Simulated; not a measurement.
# Pr2Te2, PBE +U: a self-consistent calculation at fixed positions

Program: an electronic-structure code (development build), plane waves with its own PAW datasets. The cell matches entry 1538170 of the Crystallography Open Database, at 0.963 times its volume per atom.

## Input

Lengths are in Å, energies in eV and positions fractional. Keys for the starting density, mixing and convergence are left out.

```yaml
crystal:
  lattice:
    - [0.0, 3.11914971, 3.11914971]
    - [3.11914971, 0.0, 3.11914971]
    - [6.23829943, 6.23829943, 0.0]
  atoms:
    - { symbol: Pr, position: [0.0, 0.0, 0.0], spin: 2.0 }
    - { symbol: Pr, position: [0.0, 0.0, 0.5], spin: -2.0 }
    - { symbol: Te, position: [0.5, 0.5, 0.25] }
    - { symbol: Te, position: [0.5, 0.5, 0.75] }
kpoints:
  mp_grid: { grid: [5, 5, 3], shift: [0.5, 0.5, 0.0] }
magnetization:
  spin_polarized: true
scf:
  occupations: { method: gaussian, width: 0.0595 }
hamiltonian:
  pseudopotentials: { kind: paw }
  xc: pbe
  hubbard:
    projectors: all-electron-ortho-atomic
    sites: [{ species: Pr, l: f, u_eff: 5.99 }]
basis:
  ecutwfc: 420
```

## Result

- Free energy: -27833.3365 eV per cell, -6958.3341 eV per atom (its zero depends on the PAW datasets)
- Energy extrapolated to zero smearing: -27833.3337 eV per cell
- Valence electrons: 58
- k-points at the start of the run: 24
- Spin: collinear
- Total spin moment of the cell: about 0.0 μB

Electrons near each atom are the smooth valence density's integral over a sphere (radii in Å: Pr 1.40, Te 1.40). The spheres may overlap, only waves up to 11 Å⁻¹ are summed, and the values aren't ionic charges. The spin moments are the program's own, from other spheres that don't overlap.

| Atom | Electrons | Spin moment, μB |
|---|---|---|
| Pr 1 | 10.42 | 2.06 |
| Pr 2 | 10.42 | -2.06 |
| Te 3 | 14.32 | 0.00 |
| Te 4 | 14.32 | 0.00 |

Long-wave Fourier components of the smooth valence density, as its integral over the cell times exp(-iG·r), in electrons:

| h k l | d, Å | Re | Im |
|---|---|---|---|
| 0 0 2 | 3.602 | -7.81 | 0.00 |
| 1 1 2 | 3.602 | -7.79 | 0.00 |
| 0 1 0 | 3.602 | -7.81 | 0.00 |
| 1 0 0 | 3.602 | -7.81 | 0.00 |
| 1 1 0 | 3.119 | 31.1 | 0.00 |
| 1 0 2 | 3.119 | 31.1 | 0.00 |
| 0 1 2 | 3.119 | 31.1 | 0.00 |
| 0 1 -2 | 2.206 | 19.8 | 0.00 |
| 1 0 -2 | 2.206 | 19.8 | 0.00 |
| 1 1 4 | 2.206 | 20.0 | 0.00 |
| 2 1 2 | 2.206 | 19.8 | 0.00 |
| 1 2 2 | 2.206 | 19.8 | 0.00 |
| 1 -1 0 | 2.206 | 19.9 | 0.00 |
| 1 1 -2 | 1.881 | -6.94 | 0.00 |

This state isn't known to be the ground state. An open f shell has many self-consistent states, and a run often ends in a higher one.
